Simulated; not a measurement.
# Sr3Ag3PtF6Zn, PBE: a self-consistent calculation at fixed positions

Program: an electronic-structure code (development build), plane waves with its own PAW datasets. The cell is a stack of two films. It was generated, and needn't be a real material.

## Input

Lengths are in Å, energies in eV and positions fractional. Keys for the starting density, mixing and convergence are left out.

```yaml
crystal:
  lattice:
    - [5.128998, 0.032462, 0.050224]
    - [2.592609, 4.393613, 0.022917]
    - [0.118157, -0.005962, 12.153778]
  atoms:
    - { symbol: Sr, position: [0.51356, 0.393527, 0.133195] }
    - { symbol: Sr, position: [0.174113, 0.058866, 0.327923] }
    - { symbol: Sr, position: [0.829336, 0.74054, 0.52222] }
    - { symbol: Ag, position: [0.211864, 0.04035, 0.062191] }
    - { symbol: Ag, position: [0.814791, 0.749251, 0.241683] }
    - { symbol: Ag, position: [0.49035, 0.391645, 0.428183] }
    - { symbol: Pt, position: [0.801536, 0.46132, 0.926446] }
    - { symbol: F, position: [0.177496, 0.124501, 0.835411] }
    - { symbol: F, position: [0.75152, 0.753294, 0.821633] }
    - { symbol: F, position: [0.531947, 0.412465, 0.843637] }
    - { symbol: F, position: [0.820961, 0.041248, 0.635492] }
    - { symbol: F, position: [0.161442, 0.463324, 0.648284] }
    - { symbol: F, position: [0.363937, 0.845657, 0.657343] }
    - { symbol: Zn, position: [0.418348, 0.148893, 0.759246] }
kpoints:
  mp_grid: { grid: [4, 4, 2], shift: [0.0, 0.0, 0.0] }
magnetization:
  spin_polarized: false
scf:
  occupations: { method: fermi_dirac }
  lower_state_search: "off"
hamiltonian:
  pseudopotentials: { kind: paw }
  xc: pbe
basis:
  ecutwfc: 420
```

## Result

- Free energy: -54092.5286 eV per cell, -3863.7520 eV per atom (its zero depends on the PAW datasets)
- Energy extrapolated to zero smearing: -54092.4271 eV per cell
- Valence electrons: 159
- k-points at the start of the run: 20
- Spin: not polarised

Electrons near each atom are the smooth valence density's integral over a sphere (radii in Å: Sr 1.40, Ag 1.40, Pt 1.40, F 0.96, Zn 1.40). The spheres may overlap, only waves up to 11 Å⁻¹ are summed, and the values aren't ionic charges.

| Atom | Electrons |
|---|---|
| Sr 1 | 8.10 |
| Sr 2 | 8.09 |
| Sr 3 | 8.31 |
| Ag 4 | 18.04 |
| Ag 5 | 18.07 |
| Ag 6 | 18.03 |
| Pt 7 | 17.31 |
| F 8 | 6.88 |
| F 9 | 6.76 |
| F 10 | 6.77 |
| F 11 | 6.69 |
| F 12 | 6.70 |
| F 13 | 6.63 |
| Zn 14 | 12.70 |

Long-wave Fourier components of the smooth valence density, as its integral over the cell times exp(-iG·r), in electrons:

| h k l | d, Å | Re | Im |
|---|---|---|---|
| 0 0 1 | 12.152 | 8.08 | 6.55 |
| 0 0 2 | 6.076 | -8.64 | 7.51 |
| 1 1 0 | 4.450 | -14.0 | -9.44 |
| 1 0 0 | 4.400 | -11.5 | 4.69 |
| 0 1 0 | 4.377 | -1.45 | -8.26 |
| 1 1 1 | 4.200 | -0.45 | -43.6 |
| 1 0 1 | 4.161 | 12.6 | -6.76 |
| 1 1 -1 | 4.156 | -9.36 | -29.6 |
| 0 1 -1 | 4.120 | -7.52 | -7.69 |
| 0 1 1 | 4.117 | 15.9 | -7.36 |
| 1 0 -1 | 4.115 | 4.73 | 5.20 |
| 0 0 3 | 4.051 | -3.95 | -3.71 |
| 1 1 2 | 3.618 | 30.4 | -10.7 |
| 1 0 2 | 3.594 | -14.0 | -13.0 |

This state isn't known to be the ground state.
